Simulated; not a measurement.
# Y2O2Cl2Br, PBE: a self-consistent calculation at fixed positions

Program: an electronic-structure code (development build), plane waves with its own PAW datasets. The cell is a crystal's, with a point defect. It was generated, and needn't be a real material.

## Input

Lengths are in Å, energies in eV and positions fractional. Keys for the starting density, mixing and convergence are left out.

```yaml
crystal:
  lattice:
    - [4.207385, 0.033151, -0.002613]
    - [0.033151, 4.106609, -0.051906]
    - [-0.004416, -0.087734, 7.228759]
  atoms:
    - { symbol: "Y", position: [0.988676, 0.512503, 0.163171] }
    - { symbol: "Y", position: [0.523021, 0.959807, 0.819945] }
    - { symbol: O, position: [0.991772, 0.053638, 0.995554] }
    - { symbol: O, position: [0.480437, 0.523146, 0.98893] }
    - { symbol: Cl, position: [0.961407, 0.505178, 0.645997] }
    - { symbol: Cl, position: [0.482363, 0.001389, 0.351131] }
    - { symbol: Br, position: [0.017714, 0.953561, 0.547486] }
kpoints:
  mp_grid: { grid: [4, 5, 3], shift: [0.5, 0.5, 0.5] }
magnetization:
  spin_polarized: false
scf:
  occupations: { method: methfessel_paxton, width: 0.0864 }
  lower_state_search: "off"
hamiltonian:
  pseudopotentials: { kind: paw }
  xc: pbe
total_charge: 1
basis:
  ecutwfc: 420
```

## Result

- Free energy: -13789.1413 eV per cell, -1969.8773 eV per atom (its zero depends on the PAW datasets)
- Energy extrapolated to zero smearing: -13789.1413 eV per cell
- Valence electrons: 54
- k-points at the start of the run: 30
- Spin: not polarised

Electrons near each atom are the smooth valence density's integral over a sphere (radii in Å: Y 1.40, O 0.95, Cl 1.28, Br 1.40). The spheres may overlap, only waves up to 11 Å⁻¹ are summed, and the values aren't ionic charges.

| Atom | Electrons |
|---|---|
| Y 1 | 8.65 |
| Y 2 | 8.78 |
| O 3 | 5.59 |
| O 4 | 5.60 |
| Cl 5 | 6.49 |
| Cl 6 | 6.28 |
| Br 7 | 6.63 |

Long-wave Fourier components of the smooth valence density, as its integral over the cell times exp(-iG·r), in electrons:

| h k l | d, Å | Re | Im |
|---|---|---|---|
| 0 0 1 | 7.227 | 7.48 | 2.63 |
| 1 0 0 | 4.207 | 3.98 | 1.30 |
| 0 1 0 | 4.105 | 3.92 | 2.64 |
| 1 0 -1 | 3.637 | -1.22 | 3.54 |
| 1 0 1 | 3.634 | -4.21 | -2.95 |
| 0 0 2 | 3.614 | 3.87 | -1.78 |
| 0 1 -1 | 3.608 | -2.86 | -5.82 |
| 0 1 1 | 3.532 | -5.61 | 3.56 |
| 1 1 0 | 2.962 | -5.41 | -2.43 |
| 1 -1 0 | 2.915 | -5.32 | 1.73 |
| 1 1 -1 | 2.759 | 4.68 | -2.38 |
| 0 1 -2 | 2.746 | 0.85 | -13.1 |
| 1 0 -2 | 2.742 | 2.14 | 14.1 |
| 1 0 2 | 2.740 | 3.55 | -16.3 |

This state isn't known to be the ground state.
